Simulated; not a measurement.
# SnSrB2S4, PBE: a self-consistent calculation at fixed positions

Program: an electronic-structure code (development build), plane waves with its own PAW datasets. The cell is a known structure type with other elements put in, then strained and with its atoms displaced. It was generated, and needn't be a real material.

## Input

Lengths are in Å, energies in eV and positions fractional. Keys for the starting density, mixing and convergence are left out.

```yaml
crystal:
  lattice:
    - [-3.17358, 3.211864, 3.675563]
    - [3.261817, -3.274563, 3.802499]
    - [3.147092, 3.248074, -3.728292]
  atoms:
    - { symbol: Sn, position: [0.012396, 0.988773, 0.002969] }
    - { symbol: Sr, position: [0.502528, 0.486659, 0.973867] }
    - { symbol: B, position: [0.224595, 0.753342, 0.488068] }
    - { symbol: B, position: [0.759882, 0.269071, 0.50138] }
    - { symbol: S, position: [0.037893, 0.040378, 0.405949] }
    - { symbol: S, position: [0.976408, 0.374635, 0.007491] }
    - { symbol: S, position: [0.626603, 0.615683, 0.590912] }
    - { symbol: S, position: [0.364481, 0.951553, 0.990438] }
kpoints:
  mp_grid: { grid: [4, 4, 4], shift: [0.5, 0.0, 0.0] }
magnetization:
  spin_polarized: false
scf:
  occupations: { method: fermi_dirac }
  lower_state_search: "off"
hamiltonian:
  pseudopotentials: { kind: paw }
  xc: pbe
basis:
  ecutwfc: 420
```

## Result

- Free energy: -13485.5074 eV per cell, -1685.6884 eV per atom (its zero depends on the PAW datasets)
- Energy extrapolated to zero smearing: -13485.4704 eV per cell
- Valence electrons: 54
- k-points at the start of the run: 32
- Spin: not polarised

Electrons near each atom are the smooth valence density's integral over a sphere (radii in Å: Sn 1.40, Sr 1.40, B 1.15, S 1.32). The spheres may overlap, only waves up to 11 Å⁻¹ are summed, and the values aren't ionic charges.

| Atom | Electrons |
|---|---|
| Sn 1 | 12.95 |
| Sr 2 | 8.06 |
| B 3 | 2.20 |
| B 4 | 2.19 |
| S 5 | 5.53 |
| S 6 | 5.40 |
| S 7 | 5.44 |
| S 8 | 5.55 |

Long-wave Fourier components of the smooth valence density, as its integral over the cell times exp(-iG·r), in electrons:

| h k l | d, Å | Re | Im |
|---|---|---|---|
| 0 1 -1 | 4.928 | 6.69 | 1.96 |
| 0 1 0 | 4.922 | 5.76 | 0.22 |
| 1 0 0 | 4.848 | 6.95 | -1.27 |
| 1 0 -1 | 4.810 | 6.23 | 0.59 |
| 1 -1 0 | 4.567 | 14.5 | -2.60 |
| 0 0 1 | 4.531 | 14.4 | 0.77 |
| 1 1 -1 | 3.738 | 4.69 | -0.35 |
| 1 -1 1 | 3.230 | 6.76 | -0.44 |
| 1 -1 -1 | 3.204 | 6.05 | -1.77 |
| 0 2 -1 | 2.933 | 13.9 | 9.01 |
| 1 1 0 | 2.890 | 14.3 | -7.75 |
| 1 1 -2 | 2.876 | 13.7 | -8.69 |
| 2 0 -1 | 2.853 | 13.7 | 5.63 |
| 1 -2 1 | 2.721 | 2.12 | -6.08 |

This state isn't known to be the ground state.
